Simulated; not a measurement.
# In4Au2Os2, PBE: a self-consistent calculation at fixed positions

Program: an electronic-structure code (development build), plane waves with its own PAW datasets. The cell is a known structure type with other elements put in, at an estimated volume. It was generated, and needn't be a real material.

## Input

Lengths are in Å, energies in eV and positions fractional. Keys for the starting density, mixing and convergence are left out.

```yaml
crystal:
  lattice:
    - [4.319002, 0.0, 0.0]
    - [2.159501, -5.100039, 0.0]
    - [0.0, 0.0, -6.952292]
  atoms:
    - { symbol: In, position: [0.36364, 0.27272, 0.94763] }
    - { symbol: In, position: [0.63636, 0.72728, 0.44763] }
    - { symbol: In, position: [0.63636, 0.72728, 0.05237] }
    - { symbol: In, position: [0.36364, 0.27272, 0.55237] }
    - { symbol: Au, position: [0.78946, 0.42108, 0.75] }
    - { symbol: Au, position: [0.21054, 0.57892, 0.25] }
    - { symbol: Os, position: [0.07593, 0.84814, 0.75] }
    - { symbol: Os, position: [0.92407, 0.15186, 0.25] }
kpoints:
  mp_grid: { grid: [5, 4, 3], shift: [0.0, 0.5, 0.0] }
magnetization:
  spin_polarized: false
scf:
  occupations: { method: fermi_dirac, width: 0.0116 }
  lower_state_search: "off"
hamiltonian:
  pseudopotentials: { kind: paw }
  xc: pbe
basis:
  ecutwfc: 420
```

## Result

- Free energy: -71452.7299 eV per cell, -8931.5912 eV per atom (its zero depends on the PAW datasets)
- Energy extrapolated to zero smearing: -71452.7287 eV per cell
- Valence electrons: 122
- k-points at the start of the run: 20
- Spin: not polarised

Electrons near each atom are the smooth valence density's integral over a sphere (radii in Å: In 1.40, Au 1.40, Os 1.40). The spheres may overlap, only waves up to 11 Å⁻¹ are summed, and the values aren't ionic charges.

| Atom | Electrons |
|---|---|
| In 1 | 11.66 |
| In 2 | 11.66 |
| In 3 | 11.66 |
| In 4 | 11.66 |
| Au 5 | 18.15 |
| Au 6 | 18.15 |
| Os 7 | 14.43 |
| Os 8 | 14.43 |

Long-wave Fourier components of the smooth valence density, as its integral over the cell times exp(-iG·r), in electrons:

| h k l | d, Å | Re | Im |
|---|---|---|---|
| 0 1 0 | 5.100 | -18.8 | 0.00 |
| 0 1 1 | 4.112 | 6.69 | 0.00 |
| 0 1 -1 | 4.112 | -6.69 | 0.00 |
| 1 0 0 | 3.977 | 3.11 | 0.00 |
| 1 1 0 | 3.977 | 3.11 | 0.00 |
| 0 0 2 | 3.476 | -20.2 | 0.00 |
| 1 0 1 | 3.452 | -7.60 | 0.00 |
| 1 0 -1 | 3.452 | 7.60 | 0.00 |
| 1 1 1 | 3.452 | 7.60 | 0.00 |
| 1 1 -1 | 3.452 | -7.60 | 0.00 |
| 0 1 2 | 2.872 | 6.48 | 0.00 |
| 0 1 -2 | 2.872 | 6.48 | 0.00 |
| 1 2 0 | 2.671 | 10.7 | 0.00 |
| 1 -1 0 | 2.671 | 10.7 | 0.00 |

This state isn't known to be the ground state.
